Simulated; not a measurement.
# O6Ba2MoCo, PBE: a self-consistent calculation at fixed positions

Program: an electronic-structure code (development build), plane waves with its own PAW datasets. The cell is strained, with displaced atoms. It was generated, and needn't be a real material.

## Input

Lengths are in Å, energies in eV and positions fractional. Keys for the starting density, mixing and convergence are left out.

```yaml
crystal:
  lattice:
    - [0.035659, 4.029554, 4.05204]
    - [4.045928, 0.027335, 4.060364]
    - [4.046241, 4.038191, 0.027022]
  atoms:
    - { symbol: O, position: [0.764507, 0.242355, 0.253418] }
    - { symbol: O, position: [0.252004, 0.752069, 0.262066] }
    - { symbol: O, position: [0.235348, 0.734596, 0.756119] }
    - { symbol: O, position: [0.747378, 0.236575, 0.756777] }
    - { symbol: O, position: [0.247055, 0.272998, 0.737777] }
    - { symbol: O, position: [0.735059, 0.747182, 0.26394] }
    - { symbol: Ba, position: [0.246652, 0.24361, 0.226232] }
    - { symbol: Ba, position: [0.733756, 0.744779, 0.76637] }
    - { symbol: Mo, position: [0.524451, 0.512458, 0.451421] }
    - { symbol: Co, position: [0.997859, 0.993497, 0.005719] }
kpoints:
  mp_grid: { grid: [4, 4, 4], shift: [0.5, 0.5, 0.0] }
magnetization:
  spin_polarized: false
scf:
  occupations: { method: fermi_dirac }
  lower_state_search: "off"
hamiltonian:
  pseudopotentials: { kind: paw }
  xc: pbe
basis:
  ecutwfc: 420
```

## Result

- Free energy: -25391.5834 eV per cell, -2539.1583 eV per atom (its zero depends on the PAW datasets)
- Energy extrapolated to zero smearing: -25391.5042 eV per cell
- Valence electrons: 87
- k-points at the start of the run: 32
- Spin: not polarised

Electrons near each atom are the smooth valence density's integral over a sphere (radii in Å: O 0.95, Ba 1.40, Mo 1.40, Co 1.39). The spheres may overlap, only waves up to 11 Å⁻¹ are summed, and the values aren't ionic charges.

| Atom | Electrons |
|---|---|
| O 1 | 5.72 |
| O 2 | 5.73 |
| O 3 | 5.63 |
| O 4 | 5.63 |
| O 5 | 5.63 |
| O 6 | 5.76 |
| Ba 7 | 7.43 |
| Ba 8 | 7.41 |
| Mo 9 | 13.53 |
| Co 10 | 16.81 |

Long-wave Fourier components of the smooth valence density, as its integral over the cell times exp(-iG·r), in electrons:

| h k l | d, Å | Re | Im |
|---|---|---|---|
| 1 1 1 | 4.689 | 0.75 | -0.59 |
| 0 0 1 | 4.647 | 5.32 | -3.34 |
| 0 1 0 | 4.646 | 3.71 | 1.37 |
| 1 0 0 | 4.633 | 4.33 | 1.60 |
| 1 1 0 | 4.043 | 23.1 | -1.27 |
| 0 1 1 | 4.028 | 23.1 | 0.21 |
| 1 0 1 | 4.020 | 23.2 | 1.06 |
| 1 2 1 | 2.866 | 16.9 | 1.45 |
| 1 1 2 | 2.858 | 16.2 | 3.77 |
| 2 1 1 | 2.857 | 16.6 | 1.11 |
| 0 1 -1 | 2.844 | 16.3 | -1.10 |
| 1 0 -1 | 2.841 | 16.0 | -2.60 |
| 1 -1 0 | 2.833 | 16.6 | 1.23 |
| 2 2 1 | 2.447 | 3.87 | 1.60 |

This state isn't known to be the ground state.
